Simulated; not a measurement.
# Li3SmBi2, PBE: a self-consistent calculation at fixed positions

Program: an electronic-structure code (development build), plane waves with its own PAW datasets. The cell matches entry 2020124 of the Crystallography Open Database, at 1.012 times its volume per atom.

## Input

Lengths are in Å, energies in eV and positions fractional. Keys for the starting density, mixing and convergence are left out.

```yaml
crystal:
  lattice:
    - [2.32878, 4.03356, 0.0]
    - [-2.32878, 4.03356, 0.0]
    - [0.0, 0.0, 7.390581]
  atoms:
    - { symbol: Li, position: [0.3333, 0.3334, 0.648] }
    - { symbol: Li, position: [0.6667, 0.6666, 0.352] }
    - { symbol: Li, position: [0.0, 0.0, 0.5] }
    - { symbol: Sm, position: [0.0, 0.0, 0.0] }
    - { symbol: Bi, position: [0.3333, 0.3334, 0.24792] }
    - { symbol: Bi, position: [0.6667, 0.6666, 0.75208] }
kpoints:
  mp_grid: { grid: [5, 5, 3], shift: [0.0, 0.0, 0.0] }
magnetization:
  spin_polarized: false
scf:
  occupations: { method: fermi_dirac }
  lower_state_search: "off"
hamiltonian:
  pseudopotentials: { kind: paw }
  xc: pbe
basis:
  ecutwfc: 420
```

## Result

- Free energy: -33651.3458 eV per cell, -5608.5576 eV per atom (its zero depends on the PAW datasets)
- Energy extrapolated to zero smearing: -33650.9233 eV per cell
- Valence electrons: 55
- k-points at the start of the run: 24
- Spin: not polarised

Electrons near each atom are the smooth valence density's integral over a sphere (radii in Å: Li 1.40, Sm 1.40, Bi 1.40). The spheres may overlap, only waves up to 11 Å⁻¹ are summed, and the values aren't ionic charges.

| Atom | Electrons |
|---|---|
| Li 1 | 2.75 |
| Li 2 | 2.75 |
| Li 3 | 2.51 |
| Sm 4 | 13.67 |
| Bi 5 | 13.02 |
| Bi 6 | 13.02 |

Long-wave Fourier components of the smooth valence density, as its integral over the cell times exp(-iG·r), in electrons:

| h k l | d, Å | Re | Im |
|---|---|---|---|
| 0 0 1 | 7.391 | 8.59 | 0.00 |
| 0 1 0 | 4.034 | 0.54 | 0.00 |
| 1 0 0 | 4.034 | 0.56 | 0.00 |
| 1 1 0 | 4.034 | 0.56 | 0.00 |
| 0 0 2 | 3.695 | -8.20 | 0.00 |
| 0 1 1 | 3.541 | -4.27 | 0.00 |
| 0 1 -1 | 3.541 | 22.4 | 0.00 |
| 1 0 1 | 3.541 | -4.28 | 0.00 |
| 1 0 -1 | 3.541 | 22.4 | 0.00 |
| 1 1 1 | 3.541 | 22.4 | 0.00 |
| 1 1 -1 | 3.541 | -4.28 | 0.00 |
| 0 1 2 | 2.725 | 13.9 | 0.00 |
| 0 1 -2 | 2.725 | 20.4 | 0.00 |
| 1 0 2 | 2.725 | 13.9 | 0.00 |

This state isn't known to be the ground state.
